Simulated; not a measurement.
# Fe2ZnB2, a composed functional: a self-consistent calculation at fixed positions

Program: an electronic-structure code (development build), plane waves with its own PAW datasets. The cell is a known structure type with other elements put in, then strained and with its atoms displaced. It was generated, and needn't be a real material.

## Input

Lengths are in Å, energies in eV and positions fractional. Keys for the starting density, mixing and convergence are left out.

```yaml
crystal:
  lattice:
    - [-0.000379, 3.197302, 0.057287]
    - [3.265712, -0.000379, 0.049504]
    - [1.566962, 1.522427, -4.195485]
  atoms:
    - { symbol: Fe, position: [0.774627, 0.252216, 0.515937], spin: 4.0 }
    - { symbol: Fe, position: [0.208856, 0.703444, 0.502124], spin: 4.0 }
    - { symbol: Zn, position: [0.986368, 0.988108, 0.03873] }
    - { symbol: B, position: [0.340927, 0.396512, 0.280316] }
    - { symbol: B, position: [0.641546, 0.622671, 0.714602] }
kpoints:
  mp_grid: { grid: [6, 6, 4], shift: [0, 0, 0] }
magnetization:
  spin_polarized: true
scf:
  occupations: { method: fermi_dirac }
hamiltonian:
  pseudopotentials: { kind: paw }
  xc:
    exchange: pbe
    correlation: pbe
    exx: { coeff: 0.175, omega: 0.3 }
basis:
  ecutwfc: 420
```

## Result

- Free energy: -12584.4820 eV per cell, -2516.8964 eV per atom (its zero depends on the PAW datasets)
- Energy extrapolated to zero smearing: -12584.4557 eV per cell
- Valence electrons: 50
- k-points at the start of the run: 76
- Spin: collinear
- Total spin moment of the cell: about 2.1 μB

Electrons near each atom are the smooth valence density's integral over a sphere (radii in Å: Fe 1.40, Zn 1.40, B 1.15). The spheres may overlap, only waves up to 11 Å⁻¹ are summed, and the values aren't ionic charges. The spin moments are the program's own, from other spheres that don't overlap.

| Atom | Electrons | Spin moment, μB |
|---|---|---|
| Fe 1 | 17.90 | 1.16 |
| Fe 2 | 18.01 | 1.00 |
| Zn 3 | 11.50 | -0.02 |
| B 4 | 3.96 | -0.07 |
| B 5 | 3.83 | -0.09 |

Long-wave Fourier components of the smooth valence density, as its integral over the cell times exp(-iG·r), in electrons:

| h k l | d, Å | Re | Im |
|---|---|---|---|
| 0 0 1 | 4.245 | -18.1 | -0.86 |
| 0 1 0 | 3.079 | 2.72 | 0.29 |
| 1 0 0 | 3.027 | 11.6 | 0.87 |
| 0 1 1 | 3.016 | 11.6 | -1.00 |
| 1 0 1 | 2.956 | 0.71 | -1.43 |
| 1 -1 0 | 2.285 | -10.3 | 1.94 |
| 1 1 1 | 2.283 | -8.66 | -2.95 |
| 0 1 -1 | 2.172 | 9.73 | 2.43 |
| 1 0 -1 | 2.158 | 4.87 | 1.96 |
| 0 0 2 | 2.123 | 22.3 | -5.20 |
| 0 1 2 | 2.107 | 3.21 | -2.84 |
| 1 0 2 | 2.082 | 12.3 | -2.80 |
| 1 1 0 | 2.051 | 22.1 | 4.11 |
| 1 -1 -1 | 2.015 | 22.5 | 1.02 |

This state isn't known to be the ground state.
